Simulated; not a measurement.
# B2O6Li2Cd2, a composed functional: a self-consistent calculation at fixed positions

Program: an electronic-structure code (development build), plane waves with its own PAW datasets. The cell is a known structure type with other elements put in, at an estimated volume, with no exact symmetry. It was generated, and needn't be a real material.

## Input

Lengths are in Å, energies in eV and positions fractional. Keys for the starting density, mixing and convergence are left out.

```yaml
crystal:
  lattice:
    - [2.03705294, 3.8335125, 2.70909351]
    - [6.3354153, -0.07701818, 0.06783768]
    - [-0.09410931, 0.06725806, -5.28652434]
  atoms:
    - { symbol: B, position: [0.195723, 0.746871, 0.930936] }
    - { symbol: B, position: [0.802418, 0.264866, 0.067204] }
    - { symbol: O, position: [0.376542, 0.818314, 0.86081] }
    - { symbol: O, position: [0.620949, 0.18812, 0.155613] }
    - { symbol: O, position: [0.267551, 0.712364, 0.216766] }
    - { symbol: O, position: [0.729774, 0.302987, 0.774946] }
    - { symbol: Li, position: [0.444248, 0.323485, 0.359931] }
    - { symbol: Li, position: [0.561418, 0.677032, 0.607368] }
    - { symbol: Cd, position: [0.152095, 0.254372, 0.747371] }
    - { symbol: Cd, position: [0.845919, 0.768651, 0.263023] }
    - { symbol: O, position: [0.027824, 0.324776, 0.278429] }
    - { symbol: O, position: [0.963474, 0.685871, 0.717463] }
kpoints:
  mp_grid: { grid: [5, 3, 4], shift: [0.0, 0.0, 0.5] }
magnetization:
  spin_polarized: false
scf:
  occupations: { method: fermi_dirac }
  lower_state_search: "off"
hamiltonian:
  pseudopotentials: { kind: paw }
  xc: { exchange: r2scan, correlation: pbe }
basis:
  ecutwfc: 500
```

## Result

- Free energy: -20680.5280 eV per cell, -1723.3773 eV per atom (its zero depends on the PAW datasets)
- Energy extrapolated to zero smearing: -20680.5280 eV per cell
- Valence electrons: 88
- k-points at the start of the run: 30
- Spin: not polarised

Electrons near each atom are the smooth valence density's integral over a sphere (radii in Å: B 1.15, O 0.95, Li 1.40, Cd 1.40). The spheres may overlap, only waves up to 11 Å⁻¹ are summed, and the values aren't ionic charges.

| Atom | Electrons |
|---|---|
| B 1 | 5.65 |
| B 2 | 5.31 |
| O 3 | 5.92 |
| O 4 | 5.89 |
| O 5 | 5.96 |
| O 6 | 5.92 |
| Li 7 | 4.13 |
| Li 8 | 4.09 |
| Cd 9 | 18.77 |
| Cd 10 | 18.76 |
| O 11 | 5.98 |
| O 12 | 5.98 |

Long-wave Fourier components of the smooth valence density, as its integral over the cell times exp(-iG·r), in electrons:

| h k l | d, Å | Re | Im |
|---|---|---|---|
| 0 1 0 | 5.667 | -4.36 | 0.14 |
| 0 0 1 | 4.374 | 4.83 | -0.57 |
| 1 0 -1 | 4.371 | -23.8 | -2.38 |
| 1 1 0 | 4.201 | -13.8 | 1.13 |
| 1 1 -1 | 4.033 | -13.8 | 0.45 |
| 0 1 1 | 3.926 | 23.6 | -2.97 |
| 1 0 0 | 3.891 | 16.2 | 0.37 |
| 0 1 -1 | 3.132 | -14.3 | 1.25 |
| 1 -1 -1 | 3.079 | -5.14 | 0.68 |
| 1 2 0 | 3.021 | -14.1 | 2.64 |
| 0 2 0 | 2.833 | -49.0 | 5.22 |
| 1 2 -1 | 2.743 | 9.04 | -0.62 |
| 1 -1 0 | 2.695 | 4.24 | 0.76 |
| 0 2 1 | 2.675 | -1.33 | 0.65 |

This state isn't known to be the ground state.
